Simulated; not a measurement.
# V2La, PBE0: a self-consistent calculation at fixed positions

Program: an electronic-structure code (development build), plane waves with its own PAW datasets. The cell is a known structure type with other elements put in, at an estimated volume. It was generated, and needn't be a real material.

## Input

Lengths are in Å, energies in eV and positions fractional. Keys for the starting density, mixing and convergence are left out.

```yaml
crystal:
  lattice:
    - [4.32068, 0.0, 0.0]
    - [-2.16034, 3.741822, 0.0]
    - [0.0, 0.0, 3.78482]
  atoms:
    - { symbol: V, position: [0.3333, 0.6667, 0.5], spin: 2.0 }
    - { symbol: V, position: [0.6666, 0.3333, 0.5], spin: 2.0 }
    - { symbol: La, position: [0.0, 0.0, 0.0] }
kpoints:
  mp_grid: { grid: [5, 5, 5], shift: [0, 0, 0] }
magnetization:
  spin_polarized: true
scf:
  occupations: { method: fermi_dirac }
hamiltonian:
  pseudopotentials: { kind: paw }
  xc: pbe0
basis:
  ecutwfc: 420
```

## Result

- Free energy: -12074.3323 eV per cell, -4024.7774 eV per atom (its zero depends on the PAW datasets)
- Energy extrapolated to zero smearing: -12074.3198 eV per cell
- Valence electrons: 37
- k-points at the start of the run: 27
- Spin: collinear
- Total spin moment of the cell: about 0.1 μB

Electrons near each atom are the smooth valence density's integral over a sphere (radii in Å: V 1.40, La 1.40). The spheres may overlap, only waves up to 11 Å⁻¹ are summed, and the values aren't ionic charges. The spin moments are the program's own, from other spheres that don't overlap.

| Atom | Electrons | Spin moment, μB |
|---|---|---|
| V 1 | 12.32 | 2.35 |
| V 2 | 12.31 | -2.34 |
| La 3 | 8.36 | 0.01 |

Long-wave Fourier components of the smooth valence density, as its integral over the cell times exp(-iG·r), in electrons:

| h k l | d, Å | Re | Im |
|---|---|---|---|
| 0 0 1 | 3.785 | -13.8 | 0.00 |
| 0 1 0 | 3.742 | -4.06 | 0.00 |
| 1 0 0 | 3.742 | -4.07 | 0.00 |
| 1 -1 0 | 3.742 | -4.07 | -0.01 |
| 0 1 1 | 2.661 | 10.8 | 0.00 |
| 0 1 -1 | 2.661 | 10.8 | 0.00 |
| 1 0 1 | 2.661 | 10.8 | 0.01 |
| 1 0 -1 | 2.661 | 10.8 | 0.01 |
| 1 -1 1 | 2.661 | 10.8 | 0.00 |
| 1 -1 -1 | 2.661 | 10.8 | 0.00 |
| 1 1 0 | 2.160 | 14.2 | 0.00 |
| 1 -2 0 | 2.160 | 14.2 | 0.00 |
| 2 -1 0 | 2.160 | 14.2 | 0.01 |
| 0 0 2 | 1.892 | 12.1 | 0.00 |

This state isn't known to be the ground state.
